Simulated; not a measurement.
# EuRbO2, a composed functional: a self-consistent calculation at fixed positions

Program: an electronic-structure code (development build), plane waves with its own PAW datasets. The cell is a known structure type with other elements put in, at an estimated volume. It was generated, and needn't be a real material.

## Input

Lengths are in Å, energies in eV and positions fractional. Keys for the starting density, mixing and convergence are left out.

```yaml
crystal:
  lattice:
    - [1.830401, 3.170347, 0.0]
    - [-1.830401, 3.170347, 0.0]
    - [0.0, -2.113565, 6.567577]
  atoms:
    - { symbol: Eu, position: [0.5, 0.5, 0.5], spin: 7.0 }
    - { symbol: Rb, position: [0.0, 0.0, 0.0] }
    - { symbol: O, position: [0.22, 0.22, 0.66] }
    - { symbol: O, position: [0.78, 0.78, 0.34] }
kpoints:
  mp_grid: { grid: [6, 6, 3], shift: [0, 0, 0] }
magnetization:
  spin_polarized: true
scf:
  occupations: { method: fermi_dirac, width: 0.0157 }
hamiltonian:
  pseudopotentials: { kind: paw }
  xc:
    exchange: pbe
    correlation: pbe
    exx: { coeff: 0.162, omega: 0.203 }
basis:
  ecutwfc: 420
```

## Result

- Free energy: -13175.4631 eV per cell, -3293.8658 eV per atom (its zero depends on the PAW datasets)
- Energy extrapolated to zero smearing: -13175.4631 eV per cell
- Valence electrons: 38
- k-points at the start of the run: 34
- Spin: collinear
- Total spin moment of the cell: about 6.0 μB

Electrons near each atom are the smooth valence density's integral over a sphere (radii in Å: Eu 1.40, Rb 1.40, O 0.95). The spheres may overlap, only waves up to 11 Å⁻¹ are summed, and the values aren't ionic charges. The spin moments are the program's own, from other spheres that don't overlap.

| Atom | Electrons | Spin moment, μB |
|---|---|---|
| Eu 1 | 14.74 | 5.94 |
| Rb 2 | 7.48 | 0.00 |
| O 3 | 5.66 | -0.06 |
| O 4 | 5.66 | -0.06 |

Long-wave Fourier components of the smooth valence density, as its integral over the cell times exp(-iG·r), in electrons:

| h k l | d, Å | Re | Im |
|---|---|---|---|
| 0 0 1 | 6.568 | -13.6 | 0.00 |
| 0 0 2 | 3.284 | 10.7 | 0.00 |
| 0 1 0 | 3.130 | -3.71 | 0.00 |
| 1 1 -1 | 3.130 | -3.71 | 0.00 |
| 1 0 0 | 3.130 | -3.71 | 0.00 |
| 0 1 -1 | 3.018 | 5.20 | 0.00 |
| 1 1 0 | 3.018 | 5.20 | 0.00 |
| 1 0 -1 | 3.018 | 5.20 | 0.00 |
| 0 1 1 | 2.666 | 18.3 | 0.00 |
| 1 0 1 | 2.666 | 18.3 | 0.00 |
| 1 1 -2 | 2.666 | 18.3 | 0.00 |
| 0 1 -2 | 2.470 | 1.46 | 0.00 |
| 1 1 1 | 2.470 | 1.46 | 0.00 |
| 1 0 -2 | 2.470 | 1.46 | 0.00 |

This state isn't known to be the ground state.
